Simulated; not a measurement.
# Bi2Se2Te, Hartree-Fock: a self-consistent calculation at fixed positions

Program: an electronic-structure code (development build), plane waves with its own PAW datasets. The cell is strained, with displaced atoms. It was generated, and needn't be a real material.

## Input

Lengths are in Å, energies in eV and positions fractional. Keys for the starting density, mixing and convergence are left out.

```yaml
crystal:
  lattice:
    - [4.351106, 0.005685, 0.019965]
    - [-2.17063, 3.707456, -0.00779]
    - [-2.127557, 1.239802, 9.953352]
  atoms:
    - { symbol: Bi, position: [0.399887, 0.596895, 0.198841] }
    - { symbol: Bi, position: [0.628083, 0.435091, 0.805808] }
    - { symbol: Se, position: [0.219692, 0.771601, 0.644117] }
    - { symbol: Se, position: [0.798952, 0.243799, 0.364535] }
    - { symbol: Te, position: [0.026723, 0.020835, 0.007949] }
kpoints:
  mp_grid: { grid: [3, 3, 1], shift: [0, 0, 0] }
magnetization:
  spin_polarized: false
scf:
  occupations: { method: fermi_dirac }
hamiltonian:
  pseudopotentials: { kind: paw }
  xc: hf
basis:
  ecutwfc: 420
```

## Result

The hybrid ran on the mesh above. Its free energy and density were then corrected to a 5×5×2 mesh, by adding the change that a PBE run showed between the two meshes.

- Free energy: -42297.6899 eV per cell, -8459.5380 eV per atom (its zero depends on the PAW datasets)
- Valence electrons: 78
- k-points at the start of the run: 5
- Spin: not polarised

Electrons near each atom are the smooth valence density's integral over a sphere (radii in Å: Bi 1.40, Se 1.40, Te 1.40). The spheres may overlap, only waves up to 11 Å⁻¹ are summed, and the values aren't ionic charges.

| Atom | Electrons |
|---|---|
| Bi 1 | 12.47 |
| Bi 2 | 12.46 |
| Se 3 | 14.88 |
| Se 4 | 14.87 |
| Te 5 | 14.24 |

Long-wave Fourier components of the smooth valence density, as its integral over the cell times exp(-iG·r), in electrons:

| h k l | d, Å | Re | Im |
|---|---|---|---|
| 0 0 1 | 9.962 | 4.53 | -0.37 |
| 0 0 2 | 4.981 | -9.85 | -0.47 |
| 1 0 0 | 3.732 | 2.83 | -0.96 |
| 1 -1 -1 | 3.716 | 5.02 | -0.11 |
| 0 1 0 | 3.682 | -3.20 | 0.08 |
| 1 -1 0 | 3.643 | -5.86 | -0.09 |
| 1 0 -1 | 3.637 | -4.35 | -1.10 |
| 0 1 1 | 3.602 | -6.02 | -0.81 |
| 1 0 1 | 3.369 | 8.83 | -1.87 |
| 1 -1 -2 | 3.341 | 7.24 | 0.55 |
| 0 1 -1 | 3.322 | 13.9 | -0.07 |
| 0 0 3 | 3.321 | 15.8 | -2.55 |
| 1 -1 1 | 3.187 | 45.7 | -1.62 |
| 1 0 -2 | 3.169 | 46.6 | -1.72 |

This state isn't known to be the ground state.
